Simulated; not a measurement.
# GdSnPd2, PBE: a self-consistent calculation at fixed positions

Program: an electronic-structure code (development build), plane waves with its own PAW datasets. The cell is a known structure type with other elements put in, then strained and with its atoms displaced. It was generated, and needn't be a real material.

## Input

Lengths are in Å, energies in eV and positions fractional. Keys for the starting density, mixing and convergence are left out.

```yaml
crystal:
  lattice:
    - [0.172208, 3.27603, 3.430052]
    - [3.479345, 0.023966, 3.578294]
    - [3.403346, 3.348273, 0.099966]
  atoms:
    - { symbol: Gd, position: [0.501612, 0.49538, 0.515876] }
    - { symbol: Sn, position: [0.996803, 0.004148, 0.004946] }
    - { symbol: Pd, position: [0.254218, 0.244634, 0.254063] }
    - { symbol: Pd, position: [0.763068, 0.749657, 0.748846] }
kpoints:
  mp_grid: { grid: [5, 5, 5], shift: [0.5, 0.5, 0.5] }
magnetization:
  spin_polarized: false
scf:
  occupations: { method: fermi_dirac }
  lower_state_search: "off"
hamiltonian:
  pseudopotentials: { kind: paw }
  xc: pbe
basis:
  ecutwfc: 420
```

## Result

- Free energy: -29298.0697 eV per cell, -7324.5174 eV per atom (its zero depends on the PAW datasets)
- Energy extrapolated to zero smearing: -29297.6421 eV per cell
- Valence electrons: 68
- k-points at the start of the run: 63
- Spin: not polarised

Electrons near each atom are the smooth valence density's integral over a sphere (radii in Å: Gd 1.40, Sn 1.40, Pd 1.40). The spheres may overlap, only waves up to 11 Å⁻¹ are summed, and the values aren't ionic charges.

| Atom | Electrons |
|---|---|
| Gd 1 | 16.01 |
| Sn 2 | 12.33 |
| Pd 3 | 17.36 |
| Pd 4 | 17.35 |

Long-wave Fourier components of the smooth valence density, as its integral over the cell times exp(-iG·r), in electrons:

| h k l | d, Å | Re | Im |
|---|---|---|---|
| 1 1 1 | 4.000 | -3.62 | 0.71 |
| 0 1 0 | 3.959 | -2.43 | -0.63 |
| 0 0 1 | 3.850 | -3.22 | 0.96 |
| 1 0 0 | 3.739 | -2.02 | 0.28 |
| 1 1 0 | 3.447 | -4.88 | 1.11 |
| 0 1 1 | 3.348 | -4.93 | -1.55 |
| 1 0 1 | 3.299 | -4.90 | 0.24 |
| 1 2 1 | 2.494 | 35.2 | -1.42 |
| 0 1 -1 | 2.402 | 33.7 | 1.62 |
| 1 1 2 | 2.385 | 33.3 | -2.96 |
| 2 1 1 | 2.365 | 33.0 | -2.70 |
| 1 0 -1 | 2.318 | 32.3 | 0.22 |
| 1 -1 0 | 2.316 | 32.3 | -1.34 |
| 1 2 0 | 2.111 | -2.50 | -0.51 |

This state isn't known to be the ground state.
